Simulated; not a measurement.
# Ru8I4O4, r2SCAN: a self-consistent calculation at fixed positions

Program: an electronic-structure code (development build), plane waves with its own PAW datasets. The cell is a known structure type with other elements put in, at an estimated volume. It was generated, and needn't be a real material.

## Input

Lengths are in Å, energies in eV and positions fractional. Keys for the starting density, mixing and convergence are left out.

```yaml
crystal:
  lattice:
    - [0.0, 6.44463, 0.0]
    - [8.125256, -3.222315, 0.0]
    - [1.244956, 0.0, -6.059577]
  atoms:
    - { symbol: Ru, position: [0.76004, 0.85326, 0.77805], spin: 2.0 }
    - { symbol: Ru, position: [0.90678, 0.14674, 0.72195], spin: 2.0 }
    - { symbol: Ru, position: [0.23996, 0.14674, 0.22195], spin: 2.0 }
    - { symbol: Ru, position: [0.09322, 0.85326, 0.27805], spin: 2.0 }
    - { symbol: Ru, position: [0.34078, 0.4898, 0.78933], spin: -2.0 }
    - { symbol: Ru, position: [0.85098, 0.5102, 0.71067], spin: -2.0 }
    - { symbol: Ru, position: [0.65922, 0.5102, 0.21067], spin: -2.0 }
    - { symbol: Ru, position: [0.14902, 0.4898, 0.28933], spin: -2.0 }
    - { symbol: I, position: [0.4464, 0.22788, 0.67677] }
    - { symbol: I, position: [0.21852, 0.77212, 0.82323] }
    - { symbol: I, position: [0.5536, 0.77212, 0.32323] }
    - { symbol: I, position: [0.78148, 0.22788, 0.17677] }
    - { symbol: O, position: [0.6605, 0.6056, 0.8411] }
    - { symbol: O, position: [0.0549, 0.3944, 0.6589] }
    - { symbol: O, position: [0.3395, 0.3944, 0.1589] }
    - { symbol: O, position: [0.9451, 0.6056, 0.3411] }
kpoints:
  mp_grid: { grid: [3, 3, 3], shift: [0.0, 0.0, 0.5] }
magnetization:
  spin_polarized: true
scf:
  occupations: { method: cold, width: 0.2378 }
hamiltonian:
  pseudopotentials: { kind: paw }
  xc: r2scan
basis:
  ecutwfc: 500
```

## Result

- Free energy: -79492.3898 eV per cell, -4968.2744 eV per atom (its zero depends on the PAW datasets)
- Energy extrapolated to zero smearing: -79492.4075 eV per cell
- Valence electrons: 220
- k-points at the start of the run: 14 (the crystal's symmetry wasn't imposed)
- Spin: collinear

Electrons near each atom are the smooth valence density's integral over a sphere (radii in Å: Ru 1.40, I 1.40, O 0.95). The spheres may overlap, only waves up to 11 Å⁻¹ are summed, and the values aren't ionic charges. The spin moments are the program's own, from other spheres that don't overlap.

| Atom | Electrons | Spin moment, μB |
|---|---|---|
| Ru 1 | 15.01 | 1.24 |
| Ru 2 | 15.01 | 1.24 |
| Ru 3 | 15.01 | 1.24 |
| Ru 4 | 15.01 | 1.24 |
| Ru 5 | 15.14 | -0.99 |
| Ru 6 | 15.14 | -1.00 |
| Ru 7 | 15.14 | -0.99 |
| Ru 8 | 15.14 | -1.00 |
| I 9 | 15.08 | 0.00 |
| I 10 | 15.08 | 0.00 |
| I 11 | 15.08 | 0.00 |
| I 12 | 15.08 | 0.00 |
| O 13 | 5.80 | -0.10 |
| O 14 | 5.80 | -0.10 |
| O 15 | 5.80 | -0.10 |
| O 16 | 5.80 | -0.10 |

Long-wave Fourier components of the smooth valence density, as its integral over the cell times exp(-iG·r), in electrons:

| h k l | d, Å | Re | Im |
|---|---|---|---|
| 0 1 0 | 7.959 | -32.5 | 0.00 |
| 1 0 0 | 5.974 | 9.08 | 0.00 |
| 1 -1 0 | 5.974 | 9.08 | 0.00 |
| 1 0 1 | 4.424 | -16.3 | 0.00 |
| 1 -1 -1 | 4.424 | 16.3 | 0.00 |
| 1 0 -1 | 4.102 | 5.46 | 0.00 |
| 1 -1 1 | 4.102 | -5.46 | 0.00 |
| 1 1 0 | 4.096 | 3.67 | 0.00 |
| 1 -2 0 | 4.096 | 3.67 | 0.00 |
| 0 2 0 | 3.979 | -8.25 | 0.00 |
| 1 1 1 | 3.668 | 0.22 | 0.00 |
| 1 -2 -1 | 3.668 | -0.22 | 0.00 |
| 2 -1 0 | 3.222 | -31.5 | 0.00 |
| 1 1 -1 | 3.173 | 34.1 | 0.00 |

This state isn't known to be the ground state.
